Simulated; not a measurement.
# PbKF6Cs2, a composed functional: a self-consistent calculation at fixed positions

Program: an electronic-structure code (development build), plane waves with its own PAW datasets. The cell is a known structure type with other elements put in, at an estimated volume. It was generated, and needn't be a real material.

## Input

Lengths are in Å, energies in eV and positions fractional. Keys for the starting density, mixing and convergence are left out.

```yaml
crystal:
  lattice:
    - [0.0, 4.839863, 4.839863]
    - [4.839863, 0.0, 4.839863]
    - [4.839863, 4.839863, 0.0]
  atoms:
    - { symbol: Pb, position: [0.0, 0.0, 0.0] }
    - { symbol: K, position: [0.5, 0.5, 0.5] }
    - { symbol: F, position: [0.765, 0.235, 0.235] }
    - { symbol: F, position: [0.235, 0.765, 0.235] }
    - { symbol: F, position: [0.235, 0.765, 0.765] }
    - { symbol: F, position: [0.765, 0.235, 0.765] }
    - { symbol: F, position: [0.235, 0.235, 0.765] }
    - { symbol: F, position: [0.765, 0.765, 0.235] }
    - { symbol: Cs, position: [0.25, 0.25, 0.25] }
    - { symbol: Cs, position: [0.75, 0.75, 0.75] }
kpoints:
  mp_grid: { grid: [2, 2, 2], shift: [0, 0, 0] }
magnetization:
  spin_polarized: false
scf:
  occupations: { method: fermi_dirac }
hamiltonian:
  pseudopotentials: { kind: paw }
  xc:
    exchange: pbe
    correlation: pbe
    exx: { coeff: 0.157, omega: 0.269 }
basis:
  ecutwfc: 420
```

## Result

The hybrid ran on the mesh above. Its free energy and density were then corrected to a 3×3×3 mesh, by adding the change that a PBE run showed between the two meshes.

- Free energy: -29652.0921 eV per cell, -2965.2092 eV per atom (its zero depends on the PAW datasets)
- Valence electrons: 83
- k-points at the start of the run: 3
- Spin: not polarised

Electrons near each atom are the smooth valence density's integral over a sphere (radii in Å: Pb 1.40, K 1.40, F 0.96, Cs 1.40). The spheres may overlap, only waves up to 11 Å⁻¹ are summed, and the values aren't ionic charges.

| Atom | Electrons |
|---|---|
| Pb 1 | 11.83 |
| K 2 | 7.89 |
| F 3 | 6.68 |
| F 4 | 6.68 |
| F 5 | 6.68 |
| F 6 | 6.68 |
| F 7 | 6.68 |
| F 8 | 6.68 |
| Cs 9 | 6.68 |
| Cs 10 | 6.68 |

Long-wave Fourier components of the smooth valence density, as its integral over the cell times exp(-iG·r), in electrons:

| h k l | d, Å | Re | Im |
|---|---|---|---|
| 0 1 0 | 5.589 | 7.55 | 0.00 |
| 1 0 0 | 5.589 | 7.55 | 0.00 |
| 1 1 1 | 5.589 | 7.55 | 0.00 |
| 0 0 1 | 5.589 | 7.55 | 0.00 |
| 0 1 1 | 4.840 | 19.3 | 0.00 |
| 1 0 1 | 4.840 | 19.3 | 0.00 |
| 1 1 0 | 4.840 | 19.3 | 0.00 |
| 1 -1 0 | 3.422 | 10.2 | 0.00 |
| 1 2 1 | 3.422 | 10.2 | 0.00 |
| 2 1 1 | 3.422 | 10.2 | 0.00 |
| 0 1 -1 | 3.422 | 10.2 | 0.00 |
| 1 0 -1 | 3.422 | 10.2 | 0.00 |
| 1 1 2 | 3.422 | 10.2 | 0.00 |
| 0 2 1 | 2.918 | 1.29 | 0.00 |

This state isn't known to be the ground state.
